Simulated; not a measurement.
# PLiS4Zn, r2SCAN: a self-consistent calculation at fixed positions

Program: an electronic-structure code (development build), plane waves with its own PAW datasets. The cell is strained, with displaced atoms. It was generated, and needn't be a real material.

## Input

Lengths are in Å, energies in eV and positions fractional. Keys for the starting density, mixing and convergence are left out.

```yaml
crystal:
  lattice:
    - [0.094101, 5.688327, 0.199193]
    - [5.751805, 0.094101, 0.062792]
    - [2.874179, 2.736491, -4.303379]
  atoms:
    - { symbol: P, position: [0.766691, 0.266921, 0.50906] }
    - { symbol: Li, position: [0.465818, 0.470851, 0.095092] }
    - { symbol: S, position: [0.426186, 0.886743, 0.708105] }
    - { symbol: S, position: [0.053978, 0.111913, 0.316249] }
    - { symbol: S, position: [0.873162, 0.327113, 0.696962] }
    - { symbol: S, position: [0.659007, 0.621422, 0.231298] }
    - { symbol: Zn, position: [0.011439, 0.030151, 0.009739] }
kpoints:
  mp_grid: { grid: [4, 4, 4], shift: [0.5, 0.5, 0.0] }
magnetization:
  spin_polarized: false
scf:
  occupations: { method: fermi_dirac }
  lower_state_search: "off"
hamiltonian:
  pseudopotentials: { kind: paw }
  xc: r2scan
basis:
  ecutwfc: 500
```

## Result

- Free energy: -7914.3201 eV per cell, -1130.6172 eV per atom (its zero depends on the PAW datasets)
- Energy extrapolated to zero smearing: -7914.3201 eV per cell
- Valence electrons: 44
- k-points at the start of the run: 32
- Spin: not polarised

Electrons near each atom are the smooth valence density's integral over a sphere (radii in Å: P 1.39, Li 1.40, S 1.32, Zn 1.40). The spheres may overlap, only waves up to 11 Å⁻¹ are summed, and the values aren't ionic charges.

| Atom | Electrons |
|---|---|
| P 1 | 6.08 |
| Li 2 | 3.09 |
| S 3 | 5.21 |
| S 4 | 5.65 |
| S 5 | 6.10 |
| S 6 | 5.43 |
| Zn 7 | 11.40 |

Long-wave Fourier components of the smooth valence density, as the integral over the cell of the density times exp(-iG·r), in electrons:

| h k l | d, Å | Re | Im |
|---|---|---|---|
| 1 0 0 | 4.936 | 9.08 | 5.42 |
| 0 1 0 | 4.866 | 8.84 | -6.19 |
| 0 1 1 | 4.777 | 7.47 | 5.00 |
| 1 0 1 | 4.634 | 6.72 | -5.31 |
| 0 0 1 | 4.426 | 5.08 | -1.68 |
| 1 1 1 | 4.105 | 7.81 | -1.08 |
| 1 -1 0 | 3.976 | 8.96 | 3.62 |
| 1 1 0 | 3.111 | 12.4 | -12.4 |
| 1 -1 -1 | 3.010 | 13.3 | 11.5 |
| 1 1 2 | 2.917 | 8.56 | 3.69 |
| 1 -1 1 | 2.908 | 11.2 | -10.6 |
| 0 2 1 | 2.874 | 2.01 | -6.42 |
| 2 0 1 | 2.838 | 2.33 | -2.84 |
| 1 0 -1 | 2.695 | 5.20 | -1.33 |

This state isn't known to be the ground state.
